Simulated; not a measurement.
# PbOSr3, revPBE: a self-consistent calculation at fixed positions

Program: an electronic-structure code (development build), plane waves with its own PAW datasets. The cell is strained, with displaced atoms. It was generated, and needn't be a real material.

## Input

Lengths are in Å, energies in eV and positions fractional. Keys for the starting density, mixing and convergence are left out.

```yaml
crystal:
  lattice:
    - [5.158639, 0.026209, -0.016708]
    - [0.026209, 5.087408, 0.016777]
    - [-0.016708, 0.016777, 5.040351]
  atoms:
    - { symbol: Pb, position: [0.981346, 0.99312, 0.991671] }
    - { symbol: O, position: [0.515604, 0.481518, 0.492867] }
    - { symbol: Sr, position: [0.002901, 0.506807, 0.499607] }
    - { symbol: Sr, position: [0.514735, 0.009658, 0.501573] }
    - { symbol: Sr, position: [0.482696, 0.505432, 0.006416] }
kpoints:
  mp_grid: { grid: [4, 4, 4], shift: [0.5, 0.5, 0.0] }
magnetization:
  spin_polarized: false
scf:
  occupations: { method: methfessel_paxton, width: 0.0132 }
  lower_state_search: "off"
hamiltonian:
  pseudopotentials: { kind: paw }
  xc: revpbe
basis:
  ecutwfc: 420
```

## Result

- Free energy: -23137.5067 eV per cell, -4627.5013 eV per atom (its zero depends on the PAW datasets)
- Energy extrapolated to zero smearing: -23137.5067 eV per cell
- Valence electrons: 50
- k-points at the start of the run: 32
- Spin: not polarised

Electrons near each atom are the smooth valence density's integral over a sphere (radii in Å: Pb 1.40, O 0.95, Sr 1.40). The spheres may overlap, only waves up to 11 Å⁻¹ are summed, and the values aren't ionic charges.

| Atom | Electrons |
|---|---|
| Pb 1 | 12.17 |
| O 2 | 5.65 |
| Sr 3 | 8.10 |
| Sr 4 | 8.12 |
| Sr 5 | 8.11 |

Long-wave Fourier components of the smooth valence density, as the integral over the cell of the density times exp(-iG·r), in electrons:

| h k l | d, Å | Re | Im |
|---|---|---|---|
| 1 0 0 | 5.158 | -1.54 | 1.63 |
| 0 1 0 | 5.087 | -1.54 | -0.06 |
| 0 0 1 | 5.040 | -1.57 | 0.09 |
| 1 1 0 | 3.641 | 8.40 | 3.16 |
| 1 0 -1 | 3.617 | 8.41 | -1.33 |
| 1 -1 0 | 3.604 | 8.19 | 0.39 |
| 1 0 1 | 3.593 | 8.24 | 0.38 |
| 0 1 1 | 3.592 | 8.30 | 2.26 |
| 0 1 -1 | 3.568 | 8.33 | 0.28 |
| 1 1 1 | 2.951 | 16.1 | 0.41 |
| 1 1 -1 | 2.951 | 16.2 | 0.49 |
| 1 -1 -1 | 2.945 | 16.4 | 2.15 |
| 1 -1 1 | 2.918 | 16.1 | 2.07 |
| 2 0 0 | 2.579 | 21.3 | 0.61 |

This state isn't known to be the ground state.
